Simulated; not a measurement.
# B6Cd2Ge2, a composed functional: a self-consistent calculation at fixed positions

Program: an electronic-structure code (development build), plane waves with its own PAW datasets. The cell is a known structure type with other elements put in, at an estimated volume. It was generated, and needn't be a real material.

## Input

Lengths are in Å, energies in eV and positions fractional. Keys for the starting density, mixing and convergence are left out.

```yaml
crystal:
  lattice:
    - [2.487792, 4.308982, 0.0]
    - [-2.487792, 4.308982, 0.0]
    - [0.0, -2.872651, 4.857049]
  atoms:
    - { symbol: B, position: [0.5621, 0.9638, 0.7149] }
    - { symbol: B, position: [0.189, 0.5621, 0.7149] }
    - { symbol: B, position: [0.9638, 0.189, 0.7149] }
    - { symbol: B, position: [0.4379, 0.0362, 0.2851] }
    - { symbol: B, position: [0.811, 0.4379, 0.2851] }
    - { symbol: B, position: [0.0362, 0.811, 0.2851] }
    - { symbol: Cd, position: [0.36694, 0.36694, 0.10082] }
    - { symbol: Cd, position: [0.63306, 0.63306, 0.89918] }
    - { symbol: Ge, position: [0.15927, 0.15927, 0.47781] }
    - { symbol: Ge, position: [0.84073, 0.84073, 0.52219] }
kpoints:
  mp_grid: { grid: [3, 3, 2], shift: [0, 0, 0] }
magnetization:
  spin_polarized: false
scf:
  occupations: { method: fermi_dirac, width: 0.076 }
hamiltonian:
  pseudopotentials: { kind: paw }
  xc: { exchange: pbe, correlation: pbe, exx: { coeff: 0.223 } }
basis:
  ecutwfc: 420
```

## Result

The hybrid ran on the mesh above. Its free energy and density were then corrected to a 4×4×4 mesh, by adding the change that a PBE run showed between the two meshes.

- Free energy: -26015.9594 eV per cell, -2601.5959 eV per atom (its zero depends on the PAW datasets)
- Valence electrons: 86
- k-points at the start of the run: 10
- Spin: not polarised

Electrons near each atom are the smooth valence density's integral over a sphere (radii in Å: B 1.15, Cd 1.40, Ge 1.40). The spheres may overlap, only waves up to 11 Å⁻¹ are summed, and the values aren't ionic charges.

| Atom | Electrons |
|---|---|
| B 1 | 3.16 |
| B 2 | 3.17 |
| B 3 | 3.16 |
| B 4 | 3.16 |
| B 5 | 3.17 |
| B 6 | 3.16 |
| Cd 7 | 19.36 |
| Cd 8 | 19.36 |
| Ge 9 | 15.05 |
| Ge 10 | 15.05 |

Long-wave Fourier components of the smooth valence density, as its integral over the cell times exp(-iG·r), in electrons:

| h k l | d, Å | Re | Im |
|---|---|---|---|
| 0 0 1 | 4.857 | 0.81 | 0.00 |
| 1 1 -1 | 4.132 | -7.51 | 0.00 |
| 0 1 0 | 4.132 | -7.52 | 0.00 |
| 1 0 0 | 4.132 | -7.51 | 0.00 |
| 1 1 0 | 3.709 | -13.5 | 0.00 |
| 0 1 -1 | 3.709 | -13.4 | 0.00 |
| 1 0 -1 | 3.709 | -13.5 | 0.00 |
| 0 1 1 | 2.782 | -36.5 | 0.00 |
| 1 0 1 | 2.782 | -36.5 | 0.00 |
| 1 1 -2 | 2.782 | -36.6 | 0.00 |
| 1 2 -1 | 2.488 | 37.9 | 0.00 |
| 2 1 -1 | 2.488 | 37.9 | 0.00 |
| 1 -1 0 | 2.488 | 38.0 | 0.00 |
| 0 0 2 | 2.429 | 18.2 | 0.00 |

This state isn't known to be the ground state.
